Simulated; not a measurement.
# Ge4N4O2, r2SCAN: a self-consistent calculation at fixed positions

Program: an electronic-structure code (development build), plane waves with its own PAW datasets. The cell matches entry 1001308 of the Crystallography Open Database, at 1.003 times its volume per atom.

## Input

Lengths are in Å, energies in eV and positions fractional. Keys for the starting density, mixing and convergence are left out.

```yaml
crystal:
  lattice:
    - [4.657777, 2.873947, 0.0]
    - [4.657777, -2.873947, 0.0]
    - [0.0, 0.0, -5.102233]
  atoms:
    - { symbol: Ge, position: [0.325, 0.027, 0.657] }
    - { symbol: Ge, position: [0.675, 0.973, 0.157] }
    - { symbol: Ge, position: [0.973, 0.675, 0.657] }
    - { symbol: Ge, position: [0.027, 0.325, 0.157] }
    - { symbol: "N", position: [0.342, 0.066, 0.314] }
    - { symbol: "N", position: [0.658, 0.934, 0.814] }
    - { symbol: "N", position: [0.934, 0.658, 0.314] }
    - { symbol: "N", position: [0.066, 0.342, 0.814] }
    - { symbol: O, position: [0.262, 0.738, 0.77] }
    - { symbol: O, position: [0.738, 0.262, 0.27] }
kpoints:
  mp_grid: { grid: [4, 4, 4], shift: [0.5, 0.5, 0.0] }
magnetization:
  spin_polarized: false
scf:
  occupations: { method: fermi_dirac, width: 0.1317 }
  lower_state_search: "off"
hamiltonian:
  pseudopotentials: { kind: paw }
  xc: r2scan
basis:
  ecutwfc: 500
```

## Result

- Free energy: -19888.8145 eV per cell, -1988.8815 eV per atom (its zero depends on the PAW datasets)
- Energy extrapolated to zero smearing: -19888.8145 eV per cell
- Valence electrons: 88
- k-points at the start of the run: 18
- Spin: not polarised

Electrons near each atom are the smooth valence density's integral over a sphere (radii in Å: Ge 1.40, N 1.02, O 0.95). The spheres may overlap, only waves up to 11 Å⁻¹ are summed, and the values aren't ionic charges.

| Atom | Electrons |
|---|---|
| Ge 1 | 14.38 |
| Ge 2 | 14.38 |
| Ge 3 | 14.38 |
| Ge 4 | 14.38 |
| N 5 | 5.22 |
| N 6 | 5.22 |
| N 7 | 5.22 |
| N 8 | 5.22 |
| O 9 | 5.72 |
| O 10 | 5.72 |

Long-wave Fourier components of the smooth valence density, as its integral over the cell times exp(-iG·r), in electrons:

| h k l | d, Å | Re | Im |
|---|---|---|---|
| 0 1 0 | 4.892 | 14.7 | 0.00 |
| 1 0 0 | 4.892 | 14.7 | 0.00 |
| 1 1 0 | 4.658 | -31.0 | 0.00 |
| 0 1 1 | 3.531 | -18.9 | -8.25 |
| 0 1 -1 | 3.531 | 18.9 | -8.25 |
| 1 0 1 | 3.531 | 18.9 | 8.25 |
| 1 0 -1 | 3.531 | -18.9 | 8.25 |
| 1 -1 0 | 2.874 | -21.9 | 0.00 |
| 1 2 0 | 2.732 | -28.2 | 0.00 |
| 2 1 0 | 2.732 | -28.2 | 0.00 |
| 0 0 2 | 2.551 | -29.9 | -21.1 |
| 1 -1 1 | 2.504 | 15.4 | 22.9 |
| 1 -1 -1 | 2.504 | -15.4 | 22.9 |
| 0 2 0 | 2.446 | -0.13 | 0.00 |

This state isn't known to be the ground state.
